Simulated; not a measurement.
# F6PtZn, r2SCAN: a self-consistent calculation at fixed positions

Program: an electronic-structure code (development build), plane waves with its own PAW datasets. The cell is a slab in vacuum. It was generated, and needn't be a real material.

## Input

Lengths are in Å, energies in eV and positions fractional. Keys for the starting density, mixing and convergence are left out.

```yaml
crystal:
  lattice:
    - [5.387621, 0.0, 0.0]
    - [-0.007163, 4.940874, 0.0]
    - [0.0, 0.0, 20.56333316]
  atoms:
    - { symbol: F, position: [0.403705, 0.234615, 0.56425139] }
    - { symbol: F, position: [0.694883, 0.154726, 0.44402948] }
    - { symbol: F, position: [0.594008, 0.687932, 0.48888811] }
    - { symbol: F, position: [0.914798, 0.971657, 0.54643813] }
    - { symbol: F, position: [0.073947, 0.516479, 0.49218617] }
    - { symbol: F, position: [0.143383, 0.028711, 0.43574861] }
    - { symbol: Pt, position: [0.88784, 0.853381, 0.46552528] }
    - { symbol: Zn, position: [0.340523, 0.346463, 0.47841722] }
kpoints:
  mp_grid: { grid: [4, 4, 1], shift: [0.0, 0.5, 0.0] }
magnetization:
  spin_polarized: false
scf:
  occupations: { method: fermi_dirac }
hamiltonian:
  pseudopotentials: { kind: paw }
  xc: r2scan
basis:
  ecutwfc: 500
efield:
  axis: 3
  dipole_correction: true
```

## Result

- Free energy: -20713.5675 eV per cell, -2589.1959 eV per atom (its zero depends on the PAW datasets)
- Energy extrapolated to zero smearing: -20713.5418 eV per cell
- Valence electrons: 72
- k-points at the start of the run: 8
- Spin: not polarised

Electrons near each atom are the smooth valence density's integral over a sphere (radii in Å: F 0.96, Pt 1.40, Zn 1.40). The spheres may overlap, only waves up to 11 Å⁻¹ are summed, and the values aren't ionic charges.

| Atom | Electrons |
|---|---|
| F 1 | 6.65 |
| F 2 | 6.77 |
| F 3 | 6.80 |
| F 4 | 6.73 |
| F 5 | 6.82 |
| F 6 | 6.93 |
| Pt 7 | 18.29 |
| Zn 8 | 12.07 |

Long-wave Fourier components of the smooth valence density, as its integral over the cell times exp(-iG·r), in electrons:

| h k l | d, Å | Re | Im |
|---|---|---|---|
| 0 0 1 | 20.563 | -69.0 | -6.42 |
| 0 0 2 | 10.282 | 60.6 | 12.2 |
| 0 0 3 | 6.854 | -48.1 | -16.7 |
| 1 0 0 | 5.388 | 7.94 | 2.16 |
| 1 0 1 | 5.212 | -6.04 | -5.12 |
| 1 0 -1 | 5.212 | -9.30 | 0.77 |
| 0 0 4 | 5.141 | 33.7 | 19.7 |
| 0 1 0 | 4.941 | 11.0 | -2.21 |
| 0 1 1 | 4.804 | -8.05 | -0.78 |
| 0 1 -1 | 4.804 | -11.4 | 3.85 |
| 1 0 2 | 4.772 | 3.89 | 7.43 |
| 1 0 -2 | 4.772 | 9.87 | -3.08 |
| 0 1 2 | 4.453 | 3.03 | 4.39 |
| 0 1 -2 | 4.453 | 9.17 | -3.73 |

This state isn't known to be the ground state.
